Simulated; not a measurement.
# Na2Se, a composed functional: a self-consistent calculation at fixed positions

Program: an electronic-structure code (development build), plane waves with its own PAW datasets. The cell is a known structure type with other elements put in, then strained and with its atoms displaced. It was generated, and needn't be a real material.

## Input

Lengths are in Å, energies in eV and positions fractional. Keys for the starting density, mixing and convergence are left out.

```yaml
crystal:
  lattice:
    - [0.000349, 3.298209, 3.29938]
    - [3.29557, 0.000722, 3.299007]
    - [3.297392, 3.299658, -0.0011]
  atoms:
    - { symbol: Na, position: [0.249528, 0.250401, 0.249545] }
    - { symbol: Na, position: [0.761497, 0.748235, 0.74172] }
    - { symbol: Se, position: [0.986053, 0.9977, 0.010243] }
kpoints:
  mp_grid: { grid: [5, 5, 5], shift: [0.0, 0.0, 0.0] }
magnetization:
  spin_polarized: false
scf:
  occupations: { method: cold, width: 0.1277 }
  lower_state_search: "off"
hamiltonian:
  pseudopotentials: { kind: paw }
  xc: { exchange: slater, correlation: lda }
basis:
  ecutwfc: 420
```

## Result

- Free energy: -8319.6865 eV per cell, -2773.2288 eV per atom (its zero depends on the PAW datasets)
- Energy extrapolated to zero smearing: -8319.6865 eV per cell
- Valence electrons: 34
- k-points at the start of the run: 63
- Spin: not polarised

Electrons near each atom are the smooth valence density's integral over a sphere (radii in Å: Na 1.40, Se 1.40). The spheres may overlap, only waves up to 11 Å⁻¹ are summed, and the values aren't ionic charges.

| Atom | Electrons |
|---|---|
| Na 1 | 8.34 |
| Na 2 | 8.34 |
| Se 3 | 15.10 |

Long-wave Fourier components of the smooth valence density, as its integral over the cell times exp(-iG·r), in electrons:

| h k l | d, Å | Re | Im |
|---|---|---|---|
| 0 0 1 | 3.810 | 12.2 | -0.82 |
| 1 1 1 | 3.808 | 12.5 | 0.48 |
| 1 0 0 | 3.808 | 13.1 | 1.09 |
| 0 1 0 | 3.807 | 12.5 | 0.18 |
| 1 1 0 | 3.300 | -2.23 | 1.60 |
| 1 0 1 | 3.299 | -2.18 | 0.37 |
| 0 1 1 | 3.296 | -2.18 | -1.02 |
| 0 1 -1 | 2.333 | 20.7 | 0.43 |
| 2 1 1 | 2.333 | 20.6 | 0.68 |
| 1 0 -1 | 2.333 | 20.6 | 0.62 |
| 1 1 2 | 2.332 | 20.7 | 0.05 |
| 1 2 1 | 2.332 | 20.7 | 0.48 |
| 1 -1 0 | 2.331 | 20.7 | 0.20 |
| 1 1 -1 | 1.990 | 8.14 | 1.24 |

This state isn't known to be the ground state.
